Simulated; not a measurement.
# Re2Ti2, PBE: a self-consistent calculation at fixed positions

Program: an electronic-structure code (development build), plane waves with its own PAW datasets. The cell is strained, with displaced atoms. It was generated, and needn't be a real material.

## Input

Lengths are in Å, energies in eV and positions fractional. Keys for the starting density, mixing and convergence are left out.

```yaml
crystal:
  lattice:
    - [6.278866, -0.00128, 0.006778]
    - [-0.00064, 3.142986, -0.005947]
    - [0.003389, -0.005947, 3.109562]
  atoms:
    - { symbol: Re, position: [0.01865, 0.086242, 0.003946] }
    - { symbol: Re, position: [0.472183, 0.000615, 0.100397] }
    - { symbol: Ti, position: [0.224521, 0.55685, 0.556521] }
    - { symbol: Ti, position: [0.714619, 0.514671, 0.588969] }
kpoints:
  mp_grid: { grid: [3, 6, 6], shift: [0.0, 0.5, 0.0] }
magnetization:
  spin_polarized: false
scf:
  occupations: { method: fermi_dirac, width: 0.1015 }
  lower_state_search: "off"
hamiltonian:
  pseudopotentials: { kind: paw }
  xc: pbe
basis:
  ecutwfc: 420
```

## Result

- Free energy: -26736.0720 eV per cell, -6684.0180 eV per atom (its zero depends on the PAW datasets)
- Energy extrapolated to zero smearing: -26736.0119 eV per cell
- Valence electrons: 54
- k-points at the start of the run: 54
- Spin: not polarised

Electrons near each atom are the smooth valence density's integral over a sphere (radii in Å: Re 1.40, Ti 1.40). The spheres may overlap, only waves up to 11 Å⁻¹ are summed, and the values aren't ionic charges.

| Atom | Electrons |
|---|---|
| Re 1 | 13.81 |
| Re 2 | 13.80 |
| Ti 3 | 11.66 |
| Ti 4 | 11.15 |

Long-wave Fourier components of the smooth valence density, as its integral over the cell times exp(-iG·r), in electrons:

| h k l | d, Å | Re | Im |
|---|---|---|---|
| 1 0 0 | 6.279 | -0.53 | -3.92 |
| 0 1 0 | 3.143 | 1.39 | -1.14 |
| 2 0 0 | 3.139 | 2.48 | -4.76 |
| 0 0 1 | 3.110 | 2.00 | 1.38 |
| 1 -1 0 | 2.811 | -1.86 | 1.30 |
| 1 1 0 | 2.810 | 0.77 | -6.06 |
| 1 0 1 | 2.789 | -0.21 | 2.59 |
| 1 0 -1 | 2.784 | 3.73 | -5.05 |
| 2 -1 0 | 2.222 | 19.3 | 9.75 |
| 2 1 0 | 2.221 | 19.5 | -0.29 |
| 0 1 -1 | 2.215 | 19.4 | 2.92 |
| 2 0 1 | 2.212 | 21.2 | -3.70 |
| 2 0 -1 | 2.207 | 15.3 | 11.3 |
| 0 1 1 | 2.206 | 17.3 | -12.9 |

This state isn't known to be the ground state.
